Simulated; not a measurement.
# Cu2O4H4, RPBE: a self-consistent calculation at fixed positions

Program: an electronic-structure code (development build), plane waves with its own PAW datasets. The cell matches entry 9007849 of the Crystallography Open Database, at 1.030 times its volume per atom.

## Input

Lengths are in Å, energies in eV and positions fractional. Keys for the starting density, mixing and convergence are left out.

```yaml
crystal:
  lattice:
    - [1.48787591, 5.34799279, 0.0]
    - [1.48787591, -5.34799279, 0.0]
    - [0.0, 0.0, -5.30750294]
  atoms:
    - { symbol: Cu, position: [0.182, 0.818, 0.75] }
    - { symbol: Cu, position: [0.818, 0.182, 0.25] }
    - { symbol: O, position: [0.5583, 0.4417, 0.7466] }
    - { symbol: O, position: [0.4417, 0.5583, 0.2466] }
    - { symbol: O, position: [0.7994, 0.2006, 0.8033] }
    - { symbol: O, position: [0.2006, 0.7994, 0.3033] }
    - { symbol: H, position: [0.5058, 0.4942, 0.5882] }
    - { symbol: H, position: [0.4942, 0.5058, 0.0882] }
    - { symbol: H, position: [0.9001, 0.0999, 0.8086] }
    - { symbol: H, position: [0.0999, 0.9001, 0.3086] }
kpoints:
  mp_grid: { grid: [6, 6, 4], shift: [0.5, 0.5, 0.5] }
magnetization:
  spin_polarized: false
scf:
  occupations: { method: fermi_dirac }
  lower_state_search: "off"
hamiltonian:
  pseudopotentials: { kind: paw }
  xc: rpbe
basis:
  ecutwfc: 420
```

## Result

- Free energy: -15598.1877 eV per cell, -1559.8188 eV per atom (its zero depends on the PAW datasets)
- Energy extrapolated to zero smearing: -15598.1168 eV per cell
- Valence electrons: 66
- k-points at the start of the run: 24
- Spin: not polarised

Electrons near each atom are the smooth valence density's integral over a sphere (radii in Å: Cu 1.40, O 0.95, H 0.66). The spheres may overlap, only waves up to 11 Å⁻¹ are summed, and the values aren't ionic charges.

| Atom | Electrons |
|---|---|
| Cu 1 | 18.87 |
| Cu 2 | 18.87 |
| O 3 | 5.80 |
| O 4 | 5.80 |
| O 5 | 5.75 |
| O 6 | 5.75 |
| H 7 | 0.95 |
| H 8 | 0.95 |
| H 9 | 0.81 |
| H 10 | 0.81 |

Long-wave Fourier components of the smooth valence density, as its integral over the cell times exp(-iG·r), in electrons:

| h k l | d, Å | Re | Im |
|---|---|---|---|
| 1 -1 0 | 5.348 | -21.4 | 0.00 |
| 1 -1 1 | 3.767 | 23.9 | 2.61 |
| 1 -1 -1 | 3.767 | -23.9 | 2.61 |
| 1 0 0 | 2.867 | 6.07 | 0.00 |
| 0 1 0 | 2.867 | 6.07 | 0.00 |
| 2 -2 0 | 2.674 | -0.06 | 0.00 |
| 0 0 2 | 2.654 | -42.1 | 4.47 |
| 1 0 1 | 2.522 | 13.9 | 2.51 |
| 1 0 -1 | 2.522 | -13.9 | 2.51 |
| 0 1 1 | 2.522 | -13.9 | -2.51 |
| 0 1 -1 | 2.522 | 13.9 | -2.51 |
| 2 -2 1 | 2.388 | -11.7 | -1.88 |
| 2 -2 -1 | 2.388 | 11.7 | -1.88 |
| 1 -1 2 | 2.377 | 16.1 | -4.44 |

This state isn't known to be the ground state.
